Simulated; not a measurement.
# SiI2, a composed functional: a self-consistent calculation at fixed positions

Program: an electronic-structure code (development build), plane waves with its own PAW datasets. The cell is a known structure type with other elements put in, at an estimated volume, with no exact symmetry. It was generated, and needn't be a real material.

## Input

Lengths are in Å, energies in eV and positions fractional. Keys for the starting density, mixing and convergence are left out.

```yaml
crystal:
  lattice:
    - [2.09070817, 3.62599518, -0.00381994]
    - [-2.07297323, 3.61575541, -0.02876564]
    - [0.04040938, -0.03047512, 6.73564196]
  atoms:
    - { symbol: Si, position: [0.044052, 0.048113, 0.022594] }
    - { symbol: I, position: [0.378619, 0.35976, 0.271223] }
    - { symbol: I, position: [0.337396, 0.300745, 0.71351] }
kpoints:
  mp_grid: { grid: [5, 5, 3], shift: [0.5, 0.0, 0.0] }
magnetization:
  spin_polarized: false
scf:
  occupations: { method: cold, width: 0.0241 }
  lower_state_search: "off"
hamiltonian:
  pseudopotentials: { kind: paw }
  xc: { exchange: r2scan, correlation: pbe }
basis:
  ecutwfc: 500
```

## Result

- Free energy: -15692.7448 eV per cell, -5230.9149 eV per atom (its zero depends on the PAW datasets)
- Energy extrapolated to zero smearing: -15692.7448 eV per cell
- Valence electrons: 38
- k-points at the start of the run: 38
- Spin: not polarised

Electrons near each atom are the smooth valence density's integral over a sphere (radii in Å: Si 1.40, I 1.40). The spheres may overlap, only waves up to 11 Å⁻¹ are summed, and the values aren't ionic charges.

| Atom | Electrons |
|---|---|
| Si 1 | 2.70 |
| I 2 | 15.09 |
| I 3 | 15.09 |

Long-wave Fourier components of the smooth valence density, as its integral over the cell times exp(-iG·r), in electrons:

| h k l | d, Å | Re | Im |
|---|---|---|---|
| 0 0 1 | 6.735 | -2.50 | -0.57 |
| 1 1 0 | 3.621 | -7.14 | 19.8 |
| 1 0 0 | 3.617 | -13.0 | -18.4 |
| 0 1 0 | 3.602 | -9.58 | -20.4 |
| 0 0 2 | 3.368 | -19.5 | -2.38 |
| 1 1 -1 | 3.201 | 0.10 | 2.35 |
| 0 1 -1 | 3.196 | 1.03 | -0.30 |
| 1 0 1 | 3.195 | 4.84 | 4.74 |
| 1 0 -1 | 3.179 | 1.78 | 0.62 |
| 1 1 1 | 3.177 | 5.14 | -9.81 |
| 0 1 1 | 3.156 | 4.30 | 6.26 |
| 0 1 -2 | 2.478 | 9.78 | 13.6 |
| 1 1 -2 | 2.477 | 5.26 | -16.1 |
| 1 0 2 | 2.472 | 8.49 | 12.0 |

This state isn't known to be the ground state.
